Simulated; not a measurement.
# Co2Eu2Sb2, r2SCAN: a self-consistent calculation at fixed positions

Program: an electronic-structure code (development build), plane waves with its own PAW datasets. The cell is a known structure type with other elements put in, at an estimated volume. It was generated, and needn't be a real material.

## Input

Lengths are in Å, energies in eV and positions fractional. Keys for the starting density, mixing and convergence are left out.

```yaml
crystal:
  lattice:
    - [4.657172, 0.0, 0.0]
    - [0.0, 4.657172, 0.0]
    - [0.0, 0.0, 7.856356]
  atoms:
    - { symbol: Co, position: [0.75, 0.25, 0.5] }
    - { symbol: Co, position: [0.25, 0.75, 0.5] }
    - { symbol: Eu, position: [0.25, 0.25, 0.153] }
    - { symbol: Eu, position: [0.75, 0.75, 0.847] }
    - { symbol: Sb, position: [0.25, 0.25, 0.721] }
    - { symbol: Sb, position: [0.75, 0.75, 0.279] }
kpoints:
  mp_grid: { grid: [4, 4, 3], shift: [0.0, 0.0, 0.0] }
magnetization:
  spin_polarized: false
scf:
  occupations: { method: fermi_dirac, width: 0.0382 }
  lower_state_search: standard
hamiltonian:
  pseudopotentials: { kind: paw }
  xc: r2scan
basis:
  ecutwfc: 500
```

## Result

- Free energy: -40806.6644 eV per cell, -6801.1107 eV per atom (its zero depends on the PAW datasets)
- Energy extrapolated to zero smearing: -40806.6163 eV per cell
- Valence electrons: 98
- k-points at the start of the run: 26 (the crystal's symmetry wasn't imposed)
- Spin: not polarised

Electrons near each atom are the smooth valence density's integral over a sphere (radii in Å: Co 1.39, Eu 1.40, Sb 1.40). The spheres may overlap, only waves up to 11 Å⁻¹ are summed, and the values aren't ionic charges.

| Atom | Electrons |
|---|---|
| Co 1 | 16.06 |
| Co 2 | 16.06 |
| Eu 3 | 14.60 |
| Eu 4 | 14.60 |
| Sb 5 | 13.06 |
| Sb 6 | 13.06 |

Long-wave Fourier components of the smooth valence density, as its integral over the cell times exp(-iG·r), in electrons:

| h k l | d, Å | Re | Im |
|---|---|---|---|
| 0 0 1 | 7.856 | -19.9 | 0.00 |
| 0 1 1 | 4.006 | 2.03 | 0.00 |
| 0 1 -1 | 4.006 | -2.03 | 0.00 |
| 1 0 1 | 4.006 | 2.02 | 0.00 |
| 1 0 -1 | 4.006 | -2.03 | 0.00 |
| 0 0 2 | 3.928 | -0.08 | 0.00 |
| 1 1 0 | 3.293 | -13.5 | 0.00 |
| 1 -1 0 | 3.293 | 13.5 | 0.00 |
| 1 1 1 | 3.037 | -33.3 | 0.00 |
| 1 1 -1 | 3.037 | -33.3 | 0.00 |
| 1 -1 1 | 3.037 | 33.3 | 0.00 |
| 1 -1 -1 | 3.037 | 33.3 | 0.00 |
| 0 1 2 | 3.003 | -24.2 | 0.00 |
| 0 1 -2 | 3.003 | 24.2 | 0.00 |

This state isn't known to be the ground state.
